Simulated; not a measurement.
# Cu2Si2Gd, PBE: a self-consistent calculation at fixed positions

Program: an electronic-structure code (development build), plane waves with its own PAW datasets. The cell is strained, with displaced atoms. It was generated, and needn't be a real material.

## Input

Lengths are in Å, energies in eV and positions fractional. Keys for the starting density, mixing and convergence are left out.

```yaml
crystal:
  lattice:
    - [-0.041254, 4.099477, 0.046143]
    - [4.060163, -0.041254, -0.019681]
    - [2.034527, 1.970327, -5.11679]
  atoms:
    - { symbol: Cu, position: [0.768533, 0.294529, 0.469103] }
    - { symbol: Cu, position: [0.313144, 0.773055, 0.512841] }
    - { symbol: Si, position: [0.389032, 0.336764, 0.253714] }
    - { symbol: Si, position: [0.611416, 0.620259, 0.737007] }
    - { symbol: Gd, position: [0.937067, 0.921877, 0.051533] }
kpoints:
  mp_grid: { grid: [5, 5, 4], shift: [0.0, 0.5, 0.0] }
magnetization:
  spin_polarized: false
scf:
  occupations: { method: fermi_dirac }
  lower_state_search: "off"
hamiltonian:
  pseudopotentials: { kind: paw }
  xc: pbe
basis:
  ecutwfc: 420
```

## Result

- Free energy: -23848.5568 eV per cell, -4769.7114 eV per atom (its zero depends on the PAW datasets)
- Energy extrapolated to zero smearing: -23848.1257 eV per cell
- Valence electrons: 64
- k-points at the start of the run: 51
- Spin: not polarised

Electrons near each atom are the smooth valence density's integral over a sphere (radii in Å: Cu 1.40, Si 1.40, Gd 1.40). The spheres may overlap, only waves up to 11 Å⁻¹ are summed, and the values aren't ionic charges.

| Atom | Electrons |
|---|---|
| Cu 1 | 18.91 |
| Cu 2 | 19.03 |
| Si 3 | 3.62 |
| Si 4 | 3.68 |
| Gd 5 | 15.87 |

Long-wave Fourier components of the smooth valence density, as its integral over the cell times exp(-iG·r), in electrons:

| h k l | d, Å | Re | Im |
|---|---|---|---|
| 0 0 1 | 5.129 | -20.5 | -6.60 |
| 1 0 0 | 3.836 | 4.40 | 6.03 |
| 0 1 1 | 3.787 | 7.42 | 2.00 |
| 1 0 1 | 3.776 | 18.8 | -0.89 |
| 0 1 0 | 3.763 | 6.60 | 6.04 |
| 1 -1 0 | 2.913 | -16.0 | 0.00 |
| 1 1 1 | 2.856 | -15.2 | 16.9 |
| 1 0 -1 | 2.655 | 8.08 | 6.15 |
| 0 1 2 | 2.627 | 15.7 | -1.81 |
| 0 1 -1 | 2.603 | 12.7 | 5.35 |
| 1 0 2 | 2.597 | -0.87 | -0.63 |
| 0 0 2 | 2.564 | 31.5 | -2.64 |
| 1 -1 -1 | 2.558 | 35.6 | -0.67 |
| 1 -1 1 | 2.509 | 32.7 | -3.27 |

This state isn't known to be the ground state.
